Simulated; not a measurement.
# Os2LuSi2, r2SCAN: a self-consistent calculation at fixed positions

Program: an electronic-structure code (development build), plane waves with its own PAW datasets. The cell is disordered. It was generated, and needn't be a real material.

## Input

Lengths are in Å, energies in eV and positions fractional. Keys for the starting density, mixing and convergence are left out.

```yaml
crystal:
  lattice:
    - [3.933689, -0.073501, 0.97652]
    - [-0.05886, 4.649752, -0.605668]
    - [-0.205443, -0.989315, 4.591892]
  atoms:
    - { symbol: Os, position: [0.978085, 0.202767, 0.975212] }
    - { symbol: Os, position: [0.046595, 0.875279, 0.259548] }
    - { symbol: Lu, position: [0.108585, 0.503604, 0.566758] }
    - { symbol: Si, position: [0.596103, 0.895704, 0.682697] }
    - { symbol: Si, position: [0.520742, 0.414074, 0.885067] }
kpoints:
  mp_grid: { grid: [5, 4, 4], shift: [0.0, 0.0, 0.0] }
magnetization:
  spin_polarized: false
scf:
  occupations: { method: fermi_dirac }
  lower_state_search: "off"
hamiltonian:
  pseudopotentials: { kind: paw }
  xc: r2scan
basis:
  ecutwfc: 500
```

## Result

- Free energy: -38814.8167 eV per cell, -7762.9633 eV per atom (its zero depends on the PAW datasets)
- Energy extrapolated to zero smearing: -38814.7619 eV per cell
- Valence electrons: 65
- k-points at the start of the run: 42
- Spin: not polarised

Electrons near each atom are the smooth valence density's integral over a sphere (radii in Å: Os 1.40, Lu 1.40, Si 1.40). The spheres may overlap, only waves up to 11 Å⁻¹ are summed, and the values aren't ionic charges.

| Atom | Electrons |
|---|---|
| Os 1 | 15.33 |
| Os 2 | 14.98 |
| Lu 3 | 23.43 |
| Si 4 | 3.85 |
| Si 5 | 3.98 |

Long-wave Fourier components of the smooth valence density, as its integral over the cell times exp(-iG·r), in electrons:

| h k l | d, Å | Re | Im |
|---|---|---|---|
| 0 1 0 | 4.420 | -8.54 | -2.37 |
| 0 0 1 | 4.353 | -6.78 | 1.57 |
| 1 0 0 | 3.974 | 34.2 | -12.8 |
| 0 1 -1 | 3.787 | 9.74 | 2.48 |
| 1 0 1 | 3.254 | -3.43 | 7.68 |
| 1 -1 1 | 2.989 | 0.12 | -10.5 |
| 1 1 0 | 2.962 | -1.46 | 7.53 |
| 1 -1 0 | 2.948 | -7.36 | 11.8 |
| 1 0 -1 | 2.695 | -5.57 | 12.8 |
| 0 1 1 | 2.690 | 22.5 | -20.7 |
| 1 1 -1 | 2.547 | 13.7 | -4.88 |
| 1 1 1 | 2.362 | 13.2 | -24.7 |
| 0 2 -1 | 2.300 | -25.1 | -8.35 |
| 0 1 -2 | 2.271 | -14.2 | -21.4 |

This state isn't known to be the ground state.
